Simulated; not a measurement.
# YSbNi, PBE0: a self-consistent calculation at fixed positions

Program: an electronic-structure code (development build), plane waves with its own PAW datasets. The cell matches entry 1523479 of the Crystallography Open Database, at 1.009 times its volume per atom.

## Input

Lengths are in Å, energies in eV and positions fractional. Keys for the starting density, mixing and convergence are left out.

```yaml
crystal:
  lattice:
    - [0.0, 3.165746, 3.165746]
    - [3.165746, 0.0, 3.165746]
    - [3.165746, 3.165746, 0.0]
  atoms:
    - { symbol: "Y", position: [0.5, 0.5, 0.5] }
    - { symbol: Sb, position: [0.0, 0.0, 0.0] }
    - { symbol: Ni, position: [0.25, 0.25, 0.25], spin: 2.0 }
kpoints:
  mp_grid: { grid: [3, 3, 3], shift: [0, 0, 0] }
magnetization:
  spin_polarized: true
scf:
  occupations: { method: fermi_dirac, width: 0.0125 }
hamiltonian:
  pseudopotentials: { kind: paw }
  xc: pbe0
basis:
  ecutwfc: 420
```

## Result

The hybrid ran on the mesh above. Its free energy and density were then corrected to a 5×5×5 mesh, by adding the change that a PBE run showed between the two meshes.

- Free energy: -16179.8004 eV per cell, -5393.2668 eV per atom (its zero depends on the PAW datasets)
- Valence electrons: 44
- k-points at the start of the run: 4
- Spin: collinear, with every site's spin moment under 0.01 μB

Electrons near each atom are the smooth valence density's integral over a sphere (radii in Å: Y 1.40, Sb 1.40, Ni 1.38). The spheres may overlap, only waves up to 11 Å⁻¹ are summed, and the values aren't ionic charges.

| Atom | Electrons |
|---|---|
| Y 1 | 8.95 |
| Sb 2 | 13.26 |
| Ni 3 | 17.83 |

Long-wave Fourier components of the smooth valence density, as its integral over the cell times exp(-iG·r), in electrons:

| h k l | d, Å | Re | Im |
|---|---|---|---|
| 0 0 1 | 3.655 | 3.92 | -14.9 |
| 0 1 0 | 3.655 | 3.92 | -14.9 |
| 1 0 0 | 3.655 | 3.92 | -14.9 |
| 1 1 1 | 3.655 | 3.92 | 14.9 |
| 0 1 1 | 3.166 | 0.77 | 0.00 |
| 1 0 1 | 3.166 | 0.77 | 0.00 |
| 1 1 0 | 3.166 | 0.77 | 0.00 |
| 0 1 -1 | 2.239 | 21.6 | 0.00 |
| 1 0 -1 | 2.239 | 21.6 | 0.00 |
| 1 1 2 | 2.239 | 21.6 | 0.00 |
| 1 2 1 | 2.239 | 21.6 | 0.00 |
| 1 -1 0 | 2.239 | 21.6 | 0.00 |
| 2 1 1 | 2.239 | 21.6 | 0.00 |
| 0 1 2 | 1.909 | 2.91 | 10.0 |

This state isn't known to be the ground state.
